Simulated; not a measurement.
# V2P2, LDA: a self-consistent calculation at fixed positions

Program: an electronic-structure code (development build), plane waves with its own PAW datasets. The cell is a known structure type with other elements put in, at an estimated volume. It was generated, and needn't be a real material.

## Input

Lengths are in Å, energies in eV and positions fractional. Keys for the starting density, mixing and convergence are left out.

```yaml
crystal:
  lattice:
    - [5.13609669, 2.56804835, 2.56804835]
    - [2.56804835, 5.13609669, 2.56804835]
    - [2.56804835, 2.56804835, 5.13609669]
  atoms:
    - { symbol: V, position: [0.0, 0.0, 0.0], spin: 2.0 }
    - { symbol: V, position: [0.5, 0.5, 0.5], spin: 2.0 }
    - { symbol: P, position: [0.25, 0.25, 0.25] }
    - { symbol: P, position: [0.75, 0.75, 0.75] }
kpoints:
  mp_grid: { grid: [6, 6, 6], shift: [0.0, 0.0, 0.0] }
magnetization:
  spin_polarized: true
scf:
  occupations: { method: fermi_dirac, width: 0.02 }
hamiltonian:
  pseudopotentials: { kind: paw }
  xc: lda
basis:
  ecutwfc: 420
```

## Result

- Free energy: -7173.5845 eV per cell, -1793.3961 eV per atom (its zero depends on the PAW datasets)
- Energy extrapolated to zero smearing: -7173.5797 eV per cell
- Valence electrons: 36
- k-points at the start of the run: 32
- Spin: collinear
- Total spin moment of the cell: about 2.9 μB

Electrons near each atom are the smooth valence density's integral over a sphere (radii in Å: V 1.40, P 1.39). The spheres may overlap, only waves up to 11 Å⁻¹ are summed, and the values aren't ionic charges. The spin moments are the program's own, from other spheres that don't overlap.

| Atom | Electrons | Spin moment, μB |
|---|---|---|
| V 1 | 12.03 | 1.36 |
| V 2 | 12.03 | 1.36 |
| P 3 | 4.59 | -0.09 |
| P 4 | 4.59 | -0.09 |

Long-wave Fourier components of the smooth valence density, as the integral over the cell of the density times exp(-iG·r), in electrons:

| h k l | d, Å | Re | Im |
|---|---|---|---|
| 2 2 2 | 2.965 | 13.0 | 0.00 |
| 1 0 1 | 2.965 | 13.0 | 0.00 |
| 1 1 0 | 2.965 | 13.0 | 0.00 |
| 0 1 1 | 2.965 | 13.0 | 0.00 |
| 1 1 2 | 2.568 | 16.9 | 0.00 |
| 2 1 1 | 2.568 | 16.9 | 0.00 |
| 1 2 1 | 2.568 | 16.9 | 0.00 |
| 2 3 3 | 1.816 | 10.3 | 0.00 |
| 3 2 3 | 1.816 | 10.3 | 0.00 |
| 3 3 2 | 1.816 | 10.3 | 0.00 |
| 0 1 -1 | 1.816 | 10.3 | 0.00 |
| 1 0 -1 | 1.816 | 10.3 | 0.00 |
| 1 -1 0 | 1.816 | 10.3 | 0.00 |
| 3 4 3 | 1.549 | 8.32 | 0.00 |

This state isn't known to be the ground state.
